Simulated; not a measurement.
# Ti4P4S4, PBE: a self-consistent calculation at fixed positions

Program: an electronic-structure code (development build), plane waves with its own PAW datasets. The cell is a known structure type with other elements put in, at an estimated volume. It was generated, and needn't be a real material.

## Input

Lengths are in Å, energies in eV and positions fractional. Keys for the starting density, mixing and convergence are left out.

```yaml
crystal:
  lattice:
    - [5.680772, 0.0, 0.0]
    - [0.0, 5.680772, 0.0]
    - [0.0, 0.0, 5.680772]
  atoms:
    - { symbol: Ti, position: [0.0, 0.0, 0.0], spin: 1.0 }
    - { symbol: Ti, position: [0.5, 0.0, 0.5], spin: 1.0 }
    - { symbol: Ti, position: [0.5, 0.5, 0.0], spin: 1.0 }
    - { symbol: Ti, position: [0.0, 0.5, 0.5], spin: 1.0 }
    - { symbol: P, position: [0.6118, 0.6118, 0.6118] }
    - { symbol: P, position: [0.8882, 0.3882, 0.1118] }
    - { symbol: P, position: [0.1118, 0.8882, 0.3882] }
    - { symbol: P, position: [0.3882, 0.1118, 0.8882] }
    - { symbol: S, position: [0.3882, 0.3882, 0.3882] }
    - { symbol: S, position: [0.1118, 0.6118, 0.8882] }
    - { symbol: S, position: [0.8882, 0.1118, 0.6118] }
    - { symbol: S, position: [0.6118, 0.8882, 0.1118] }
kpoints:
  mp_grid: { grid: [3, 3, 3], shift: [0.5, 0.5, 0.5] }
magnetization:
  spin_polarized: true
scf:
  occupations: { method: fermi_dirac }
hamiltonian:
  pseudopotentials: { kind: paw }
  xc: pbe
basis:
  ecutwfc: 420
```

## Result

- Free energy: -16634.9650 eV per cell, -1386.2471 eV per atom (its zero depends on the PAW datasets)
- Energy extrapolated to zero smearing: -16634.7517 eV per cell
- Valence electrons: 92
- k-points at the start of the run: 4
- Spin: collinear, with every site's spin moment under 0.01 μB

Electrons near each atom are the smooth valence density's integral over a sphere (radii in Å: Ti 1.40, P 1.39, S 1.32). The spheres may overlap, only waves up to 11 Å⁻¹ are summed, and the values aren't ionic charges.

| Atom | Electrons |
|---|---|
| Ti 1 | 11.40 |
| Ti 2 | 11.40 |
| Ti 3 | 11.40 |
| Ti 4 | 11.40 |
| P 5 | 4.91 |
| P 6 | 4.91 |
| P 7 | 4.91 |
| P 8 | 4.91 |
| S 9 | 5.65 |
| S 10 | 5.65 |
| S 11 | 5.65 |
| S 12 | 5.65 |

Long-wave Fourier components of the smooth valence density, as its integral over the cell times exp(-iG·r), in electrons:

| h k l | d, Å | Re | Im |
|---|---|---|---|
| 0 1 1 | 4.017 | 0.00 | 1.70 |
| 0 1 -1 | 4.017 | 0.00 | 1.70 |
| 1 0 1 | 4.017 | 0.00 | 1.70 |
| 1 0 -1 | 4.017 | 0.00 | -1.70 |
| 1 1 0 | 4.017 | 0.00 | 1.70 |
| 1 -1 0 | 4.017 | 0.00 | 1.70 |
| 1 1 1 | 3.280 | 22.2 | 0.99 |
| 1 1 -1 | 3.280 | 22.2 | -0.99 |
| 1 -1 1 | 3.280 | 22.2 | -0.99 |
| 1 -1 -1 | 3.280 | 22.2 | 0.99 |
| 0 0 2 | 2.840 | 30.4 | 0.00 |
| 0 2 0 | 2.840 | 30.4 | 0.00 |
| 2 0 0 | 2.840 | 30.4 | 0.00 |
| 0 1 2 | 2.541 | 0.00 | -2.22 |

This state isn't known to be the ground state.
